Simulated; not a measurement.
# S3Sb2, PBEsol: a self-consistent calculation at fixed positions

Program: an electronic-structure code (development build), plane waves with its own PAW datasets. The cell is a known structure type with other elements put in, at an estimated volume. It was generated, and needn't be a real material.

## Input

Lengths are in Å, energies in eV and positions fractional. Keys for the starting density, mixing and convergence are left out.

```yaml
crystal:
  lattice:
    - [2.399337, 4.15577, 0.0]
    - [-2.399337, 4.15577, 0.0]
    - [0.0, 0.0, 7.585747]
  atoms:
    - { symbol: S, position: [0.0, 0.0, 0.0] }
    - { symbol: Sb, position: [0.3333, 0.3334, 0.235] }
    - { symbol: Sb, position: [0.6667, 0.6666, 0.765] }
    - { symbol: S, position: [0.3333, 0.3334, 0.63] }
    - { symbol: S, position: [0.6667, 0.6666, 0.37] }
kpoints:
  mp_grid: { grid: [4, 4, 3], shift: [0.0, 0.0, 0.5] }
magnetization:
  spin_polarized: false
scf:
  occupations: { method: methfessel_paxton, width: 0.1402 }
  lower_state_search: "off"
hamiltonian:
  pseudopotentials: { kind: paw }
  xc: pbesol
basis:
  ecutwfc: 420
```

## Result

- Free energy: -15469.7210 eV per cell, -3093.9442 eV per atom (its zero depends on the PAW datasets)
- Energy extrapolated to zero smearing: -15469.7213 eV per cell
- Valence electrons: 48
- k-points at the start of the run: 17
- Spin: not polarised

Electrons near each atom are the smooth valence density's integral over a sphere (radii in Å: S 1.32, Sb 1.40). The spheres may overlap, only waves up to 11 Å⁻¹ are summed, and the values aren't ionic charges.

| Atom | Electrons |
|---|---|
| S 1 | 4.98 |
| Sb 2 | 12.62 |
| Sb 3 | 12.62 |
| S 4 | 5.04 |
| S 5 | 5.04 |

Long-wave Fourier components of the smooth valence density, as its integral over the cell times exp(-iG·r), in electrons:

| h k l | d, Å | Re | Im |
|---|---|---|---|
| 0 0 1 | 7.586 | 0.61 | 0.00 |
| 0 1 0 | 4.156 | -10.8 | 0.00 |
| 1 0 0 | 4.156 | -10.8 | 0.00 |
| 1 1 0 | 4.156 | -10.8 | 0.00 |
| 0 0 2 | 3.793 | -17.1 | 0.00 |
| 0 1 1 | 3.645 | -8.13 | 0.00 |
| 0 1 -1 | 3.645 | 17.8 | 0.00 |
| 1 0 1 | 3.645 | -8.13 | 0.00 |
| 1 0 -1 | 3.645 | 17.8 | 0.00 |
| 1 1 1 | 3.645 | 17.8 | 0.00 |
| 1 1 -1 | 3.645 | -8.13 | 0.00 |
| 0 1 2 | 2.801 | 3.93 | 0.00 |
| 0 1 -2 | 2.801 | 17.1 | 0.00 |
| 1 0 2 | 2.801 | 3.92 | 0.00 |

This state isn't known to be the ground state.
